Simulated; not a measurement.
# O8W2Mn2, PBE +U: a self-consistent calculation at fixed positions

Program: an electronic-structure code (development build), plane waves with its own PAW datasets. The cell is a slab in vacuum. It was generated, and needn't be a real material.

## Input

Lengths are in Å, energies in eV and positions fractional. Keys for the starting density, mixing and convergence are left out.

```yaml
crystal:
  lattice:
    - [4.968801, 0.0, 0.0]
    - [0.332451, 5.465355, 0.0]
    - [0.0, 0.0, 13.716526]
  atoms:
    - { symbol: O, position: [0.253494, 0.37257, 0.077323] }
    - { symbol: O, position: [0.755672, 0.369687, 0.337992] }
    - { symbol: O, position: [0.747951, 0.629686, 0.156655] }
    - { symbol: O, position: [0.254152, 0.632672, 0.258279] }
    - { symbol: O, position: [0.222643, 0.105163, 0.275433] }
    - { symbol: O, position: [0.793827, 0.109328, 0.140723] }
    - { symbol: O, position: [0.793773, 0.898155, 0.316357] }
    - { symbol: O, position: [0.21884, 0.893914, 0.092687] }
    - { symbol: W, position: [0.001666, 0.184952, 0.025146] }
    - { symbol: W, position: [0.003493, 0.817515, 0.206473] }
    - { symbol: Mn, position: [0.502415, 0.685247, 0.025325] }
    - { symbol: Mn, position: [0.509116, 0.311032, 0.205984] }
kpoints:
  mp_grid: { grid: [4, 4, 1], shift: [0.5, 0.5, 0.0] }
magnetization:
  spin_polarized: true
scf:
  occupations: { method: fermi_dirac }
hamiltonian:
  pseudopotentials: { kind: paw }
  xc: pbe
  hubbard:
    projectors: all-electron-ortho-atomic
    sites:
      - { species: Mn, l: d, u: 2.5, j: 0.41 }
      - { species: W, l: d, u: 2.32, j: 0.72 }
basis:
  ecutwfc: 420
```

## Result

- Free energy: -33090.2108 eV per cell, -2757.5176 eV per atom (its zero depends on the PAW datasets)
- Energy extrapolated to zero smearing: -33090.1092 eV per cell
- Valence electrons: 106
- k-points at the start of the run: 8
- Spin: collinear
- Total spin moment of the cell: about -1.2 μB

Electrons near each atom are the smooth valence density's integral over a sphere (radii in Å: O 0.95, W 1.40, Mn 1.40). The spheres may overlap, only waves up to 11 Å⁻¹ are summed, and the values aren't ionic charges. The spin moments are the program's own, from other spheres that don't overlap.

| Atom | Electrons | Spin moment, μB |
|---|---|---|
| O 1 | 5.72 | -0.06 |
| O 2 | 5.14 | -1.40 |
| O 3 | 5.77 | -0.04 |
| O 4 | 5.79 | -0.05 |
| O 5 | 5.40 | -0.69 |
| O 6 | 5.79 | -0.02 |
| O 7 | 5.51 | -0.37 |
| O 8 | 5.79 | -0.01 |
| W 9 | 12.64 | 0.73 |
| W 10 | 13.87 | 0.03 |
| Mn 11 | 13.89 | -3.93 |
| Mn 12 | 14.15 | 3.63 |

Long-wave Fourier components of the smooth valence density, as its integral over the cell times exp(-iG·r), in electrons:

| h k l | d, Å | Re | Im |
|---|---|---|---|
| 0 0 1 | 13.716 | 45.5 | -69.3 |
| 0 0 2 | 6.858 | -12.7 | -30.4 |
| 0 1 0 | 5.465 | 1.27 | -0.19 |
| 0 1 1 | 5.077 | -1.09 | 0.00 |
| 0 1 -1 | 5.077 | 0.17 | 3.38 |
| 1 0 0 | 4.960 | 0.60 | 0.28 |
| 1 0 1 | 4.664 | 0.13 | -7.64 |
| 1 0 -1 | 4.664 | -4.04 | -5.01 |
| 0 0 3 | 4.572 | 6.68 | 1.73 |
| 0 1 2 | 4.274 | -0.72 | 1.27 |
| 0 1 -2 | 4.274 | -3.07 | 1.03 |
| 1 0 2 | 4.019 | -6.86 | -2.33 |
| 1 0 -2 | 4.019 | 3.14 | -5.30 |
| 1 1 0 | 3.789 | 20.4 | -0.83 |

This state isn't known to be the ground state.
